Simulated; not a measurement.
# Ag2As4Eu2P, r2SCAN: a self-consistent calculation at fixed positions

Program: an electronic-structure code (development build), plane waves with its own PAW datasets. The cell is a crystal's, with a point defect. It was generated, and needn't be a real material.

## Input

Lengths are in Å, energies in eV and positions fractional. Keys for the starting density, mixing and convergence are left out.

```yaml
crystal:
  lattice:
    - [4.353644, -0.035196, 0.075594]
    - [-0.035196, 4.248992, -0.123209]
    - [0.195138, -0.318052, 11.025236]
  atoms:
    - { symbol: Ag, position: [0.776244, 0.245936, 0.961396] }
    - { symbol: Ag, position: [0.302374, 0.744613, 0.99579] }
    - { symbol: As, position: [0.279857, 0.259716, 0.183388] }
    - { symbol: As, position: [0.765479, 0.753633, 0.817485] }
    - { symbol: Eu, position: [0.265073, 0.240369, 0.743994] }
    - { symbol: Eu, position: [0.782895, 0.805804, 0.278278] }
    - { symbol: As, position: [0.707846, 0.270104, 0.494593] }
    - { symbol: As, position: [0.266842, 0.747442, 0.482411] }
    - { symbol: P, position: [0.123266, 0.234158, 0.394873] }
kpoints:
  mp_grid: { grid: [4, 4, 2], shift: [0.0, 0.0, 0.5] }
magnetization:
  spin_polarized: false
scf:
  occupations: { method: fermi_dirac }
  lower_state_search: standard
hamiltonian:
  pseudopotentials: { kind: paw }
  xc: r2scan
basis:
  ecutwfc: 500
```

## Result

- Free energy: -52974.3195 eV per cell, -5886.0355 eV per atom (its zero depends on the PAW datasets)
- Energy extrapolated to zero smearing: -52974.1963 eV per cell
- Valence electrons: 137
- k-points at the start of the run: 16
- Spin: not polarised

Electrons near each atom are the smooth valence density's integral over a sphere (radii in Å: Ag 1.40, As 1.40, Eu 1.40, P 1.39). The spheres may overlap, only waves up to 11 Å⁻¹ are summed, and the values aren't ionic charges.

| Atom | Electrons |
|---|---|
| Ag 1 | 18.06 |
| Ag 2 | 17.97 |
| As 3 | 14.07 |
| As 4 | 14.13 |
| Eu 5 | 14.65 |
| Eu 6 | 14.78 |
| As 7 | 14.31 |
| As 8 | 14.10 |
| P 9 | 5.13 |

Long-wave Fourier components of the smooth valence density, as its integral over the cell times exp(-iG·r), in electrons:

| h k l | d, Å | Re | Im |
|---|---|---|---|
| 0 0 1 | 11.007 | 12.1 | 0.17 |
| 0 0 2 | 5.503 | 13.8 | 19.9 |
| 1 0 0 | 4.351 | -4.44 | -1.83 |
| 0 1 0 | 4.243 | 3.01 | -3.48 |
| 1 0 1 | 4.095 | -3.95 | -0.60 |
| 0 1 -1 | 4.038 | -3.25 | 3.60 |
| 1 0 -1 | 4.000 | 2.93 | 1.38 |
| 0 1 1 | 3.885 | 3.79 | -1.38 |
| 0 0 3 | 3.669 | -10.6 | 2.28 |
| 1 0 2 | 3.472 | -29.7 | 4.44 |
| 0 1 -2 | 3.458 | 8.95 | -0.07 |
| 1 0 -2 | 3.358 | 16.5 | -5.66 |
| 0 1 2 | 3.271 | -19.4 | 4.21 |
| 1 -1 0 | 3.061 | -3.11 | 3.42 |

This state isn't known to be the ground state.
